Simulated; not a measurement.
# Te12Ru6Se, r2SCAN +U: a self-consistent calculation at fixed positions

Program: an electronic-structure code (development build), plane waves with its own PAW datasets. The cell is a crystal's, with a point defect. It was generated, and needn't be a real material.

## Input

Lengths are in Å, energies in eV and positions fractional. Keys for the starting density, mixing and convergence are left out.

```yaml
crystal:
  lattice:
    - [-0.112706, 4.04989, 5.336202]
    - [10.156978, -2.068505, -0.099513]
    - [0.081007, 4.066872, -5.349219]
  atoms:
    - { symbol: Te, position: [0.137007, 0.917912, 0.359976] }
    - { symbol: Te, position: [0.638239, 0.918498, 0.848187] }
    - { symbol: Te, position: [0.375079, 0.087988, 0.133659] }
    - { symbol: Te, position: [0.878573, 0.085108, 0.669452] }
    - { symbol: Te, position: [0.066558, 0.756928, 0.775577] }
    - { symbol: Te, position: [0.584033, 0.757805, 0.317482] }
    - { symbol: Te, position: [0.4378, 0.246203, 0.721299] }
    - { symbol: Te, position: [0.917871, 0.234414, 0.211225] }
    - { symbol: Te, position: [0.280879, 0.561407, 0.526923] }
    - { symbol: Te, position: [0.786681, 0.555814, 0.009165] }
    - { symbol: Te, position: [0.23094, 0.448556, 0.9927] }
    - { symbol: Te, position: [0.730119, 0.457646, 0.488992] }
    - { symbol: Ru, position: [0.186836, 0.680438, 0.165575] }
    - { symbol: Ru, position: [0.656987, 0.672545, 0.657777] }
    - { symbol: Ru, position: [0.338179, 0.321181, 0.335701] }
    - { symbol: Ru, position: [0.809243, 0.310735, 0.819062] }
    - { symbol: Ru, position: [0.273382, 0.006474, 0.758132] }
    - { symbol: Ru, position: [0.763291, 0.002779, 0.24943] }
    - { symbol: Se, position: [0.88869, 0.829084, 0.020043] }
kpoints:
  mp_grid: { grid: [3, 2, 3], shift: [0.0, 0.0, 0.0] }
magnetization:
  spin_polarized: false
scf:
  occupations: { method: cold, width: 0.0388 }
  lower_state_search: "off"
hamiltonian:
  pseudopotentials: { kind: paw }
  xc: r2scan
  hubbard:
    projectors: all-electron-ortho-atomic
    sites: [{ species: Ru, l: d, u_eff: 1.15 }]
basis:
  ecutwfc: 500
```

## Result

- Free energy: -124750.4524 eV per cell, -6565.8133 eV per atom (its zero depends on the PAW datasets)
- Energy extrapolated to zero smearing: -124750.4525 eV per cell
- Valence electrons: 304
- k-points at the start of the run: 10
- Spin: not polarised

Electrons near each atom are the smooth valence density's integral over a sphere (radii in Å: Te 1.40, Ru 1.40, Se 1.40). The spheres may overlap, only waves up to 11 Å⁻¹ are summed, and the values aren't ionic charges.

| Atom | Electrons |
|---|---|
| Te 1 | 14.28 |
| Te 2 | 14.55 |
| Te 3 | 14.18 |
| Te 4 | 14.16 |
| Te 5 | 14.28 |
| Te 6 | 14.25 |
| Te 7 | 14.26 |
| Te 8 | 14.15 |
| Te 9 | 14.16 |
| Te 10 | 14.13 |
| Te 11 | 14.09 |
| Te 12 | 14.14 |
| Ru 13 | 15.30 |
| Ru 14 | 15.57 |
| Ru 15 | 15.14 |
| Ru 16 | 15.34 |
| Ru 17 | 15.39 |
| Ru 18 | 15.35 |
| Se 19 | 15.92 |

Eigenvalues of the Hubbard occupation matrices (for one spin):

- Ru 13 4d: 0.55 0.58 0.83 0.90 0.93
- Ru 14 4d: 0.58 0.61 0.81 0.90 0.92
- Ru 15 4d: 0.55 0.55 0.88 0.89 0.90
- Ru 16 4d: 0.57 0.60 0.82 0.89 0.91
- Ru 17 4d: 0.56 0.60 0.86 0.89 0.93
- Ru 18 4d: 0.55 0.61 0.85 0.89 0.91

Long-wave Fourier components of the smooth valence density, as its integral over the cell times exp(-iG·r), in electrons:

| h k l | d, Å | Re | Im |
|---|---|---|---|
| 0 1 0 | 10.145 | 10.1 | 13.3 |
| 0 0 1 | 6.403 | 12.4 | 3.26 |
| 1 0 0 | 6.349 | 6.08 | 11.9 |
| 1 -1 0 | 5.877 | 13.6 | -6.08 |
| 0 1 -1 | 5.814 | 7.77 | 6.47 |
| 1 0 -1 | 5.341 | 39.2 | 10.9 |
| 0 1 1 | 5.088 | 12.3 | 5.00 |
| 0 2 0 | 5.073 | -0.36 | 3.70 |
| 1 1 0 | 4.994 | 1.60 | 15.5 |
| 1 -1 -1 | 4.782 | -41.5 | -1.77 |
| 1 1 -1 | 4.672 | -38.3 | 19.3 |
| 1 -2 0 | 4.363 | 2.96 | -12.6 |
| 0 2 -1 | 4.295 | -6.63 | 7.13 |
| 1 -1 1 | 3.986 | 7.28 | -9.10 |

This state isn't known to be the ground state.
